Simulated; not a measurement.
# Pb2Cd2Li4, PBE: a self-consistent calculation at fixed positions

Program: an electronic-structure code (development build), plane waves with its own PAW datasets. The cell is disordered. It was generated, and needn't be a real material.

## Input

Lengths are in Å, energies in eV and positions fractional. Keys for the starting density, mixing and convergence are left out.

```yaml
crystal:
  lattice:
    - [4.991867, -0.859261, 0.751414]
    - [-0.34981, 5.854348, 0.986321]
    - [-0.765501, 0.310086, 5.38063]
  atoms:
    - { symbol: Pb, position: [0.844261, 0.095449, 0.744608] }
    - { symbol: Pb, position: [0.245628, 0.957973, 0.080049] }
    - { symbol: Cd, position: [0.52262, 0.438333, 0.728887] }
    - { symbol: Cd, position: [0.043817, 0.494677, 0.947381] }
    - { symbol: Li, position: [0.590486, 0.649388, 0.128243] }
    - { symbol: Li, position: [0.980881, 0.538986, 0.432064] }
    - { symbol: Li, position: [0.746431, 0.092477, 0.24751] }
    - { symbol: Li, position: [0.244287, 0.900848, 0.594275] }
kpoints:
  mp_grid: { grid: [4, 3, 4], shift: [0.0, 0.5, 0.5] }
magnetization:
  spin_polarized: false
scf:
  occupations: { method: fermi_dirac }
  lower_state_search: "off"
hamiltonian:
  pseudopotentials: { kind: paw }
  xc: pbe
basis:
  ecutwfc: 420
```

## Result

- Free energy: -41140.5464 eV per cell, -5142.5683 eV per atom (its zero depends on the PAW datasets)
- Energy extrapolated to zero smearing: -41140.4940 eV per cell
- Valence electrons: 80
- k-points at the start of the run: 24
- Spin: not polarised

Electrons near each atom are the smooth valence density's integral over a sphere (radii in Å: Pb 1.40, Cd 1.40, Li 1.40). The spheres may overlap, only waves up to 11 Å⁻¹ are summed, and the values aren't ionic charges.

| Atom | Electrons |
|---|---|
| Pb 1 | 12.20 |
| Pb 2 | 12.19 |
| Cd 3 | 18.79 |
| Cd 4 | 18.89 |
| Li 5 | 2.68 |
| Li 6 | 2.81 |
| Li 7 | 2.78 |
| Li 8 | 2.78 |

Long-wave Fourier components of the smooth valence density, as its integral over the cell times exp(-iG·r), in electrons:

| h k l | d, Å | Re | Im |
|---|---|---|---|
| 0 1 0 | 5.669 | -13.3 | -8.03 |
| 0 0 1 | 5.294 | 21.0 | 24.7 |
| 1 0 0 | 5.014 | 6.35 | -2.52 |
| 0 1 1 | 4.415 | 7.30 | -13.2 |
| 1 -1 0 | 4.204 | -6.31 | -2.96 |
| 1 0 1 | 3.727 | 4.13 | -14.9 |
| 1 0 -1 | 3.560 | 20.7 | -5.09 |
| 1 -1 -1 | 3.531 | -8.93 | -8.90 |
| 0 1 -1 | 3.486 | -16.6 | 16.4 |
| 1 1 0 | 3.426 | 10.8 | 0.41 |
| 1 1 1 | 3.132 | -21.7 | 11.3 |
| 1 -1 1 | 3.096 | -15.2 | 8.66 |
| 0 2 0 | 2.835 | 33.1 | 4.45 |
| 0 2 1 | 2.783 | 8.61 | 13.2 |

This state isn't known to be the ground state.
